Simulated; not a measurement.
# Se2LuCsGe, PBE: a self-consistent calculation at fixed positions

Program: an electronic-structure code (development build), plane waves with its own PAW datasets. The cell is a crystal's, with a point defect. It was generated, and needn't be a real material.

## Input

Lengths are in Å, energies in eV and positions fractional. Keys for the starting density, mixing and convergence are left out.

```yaml
crystal:
  lattice:
    - [4.382076, 0.023432, 0.039925]
    - [-2.170745, 3.781331, 0.003393]
    - [0.062576, -2.477288, 8.229302]
  atoms:
    - { symbol: Se, position: [0.259852, 0.472397, 0.700095] }
    - { symbol: Se, position: [0.778699, 0.54241, 0.313264] }
    - { symbol: Lu, position: [0.529376, 0.010156, 0.500894] }
    - { symbol: Cs, position: [0.973426, 0.970381, 0.985643] }
    - { symbol: Ge, position: [0.865854, 0.703848, 0.645525] }
kpoints:
  mp_grid: { grid: [5, 5, 3], shift: [0.5, 0.0, 0.5] }
magnetization:
  spin_polarized: false
scf:
  occupations: { method: fermi_dirac }
hamiltonian:
  pseudopotentials: { kind: paw }
  xc: pbe
basis:
  ecutwfc: 420
```

## Result

- Free energy: -35638.3297 eV per cell, -7127.6659 eV per atom (its zero depends on the PAW datasets)
- Energy extrapolated to zero smearing: -35638.2842 eV per cell
- Valence electrons: 80
- k-points at the start of the run: 38
- Spin: not polarised

Electrons near each atom are the smooth valence density's integral over a sphere (radii in Å: Se 1.40, Lu 1.40, Cs 1.40, Ge 1.40). The spheres may overlap, only waves up to 11 Å⁻¹ are summed, and the values aren't ionic charges.

| Atom | Electrons |
|---|---|
| Se 1 | 15.22 |
| Se 2 | 15.03 |
| Lu 3 | 22.96 |
| Cs 4 | 6.74 |
| Ge 5 | 13.33 |

Long-wave Fourier components of the smooth valence density, as its integral over the cell times exp(-iG·r), in electrons:

| h k l | d, Å | Re | Im |
|---|---|---|---|
| 0 0 1 | 8.243 | -34.5 | 11.7 |
| 0 0 2 | 4.122 | 2.19 | -8.64 |
| 1 0 0 | 3.779 | -5.95 | 12.3 |
| 0 1 -1 | 3.742 | -1.41 | -2.41 |
| 1 -1 0 | 3.728 | -5.14 | -7.35 |
| 0 1 0 | 3.639 | -3.85 | 10.8 |
| 1 -1 1 | 3.622 | 2.99 | 10.6 |
| 1 0 -1 | 3.620 | 1.55 | -11.7 |
| 1 0 1 | 3.277 | 31.8 | -5.32 |
| 0 1 -2 | 3.215 | 32.7 | -5.36 |
| 1 -1 -1 | 3.209 | 30.9 | -1.91 |
| 0 1 1 | 3.028 | -8.09 | -6.85 |
| 1 -1 2 | 3.016 | -12.2 | -1.83 |
| 1 0 -2 | 2.987 | -9.45 | 6.81 |

This state isn't known to be the ground state.
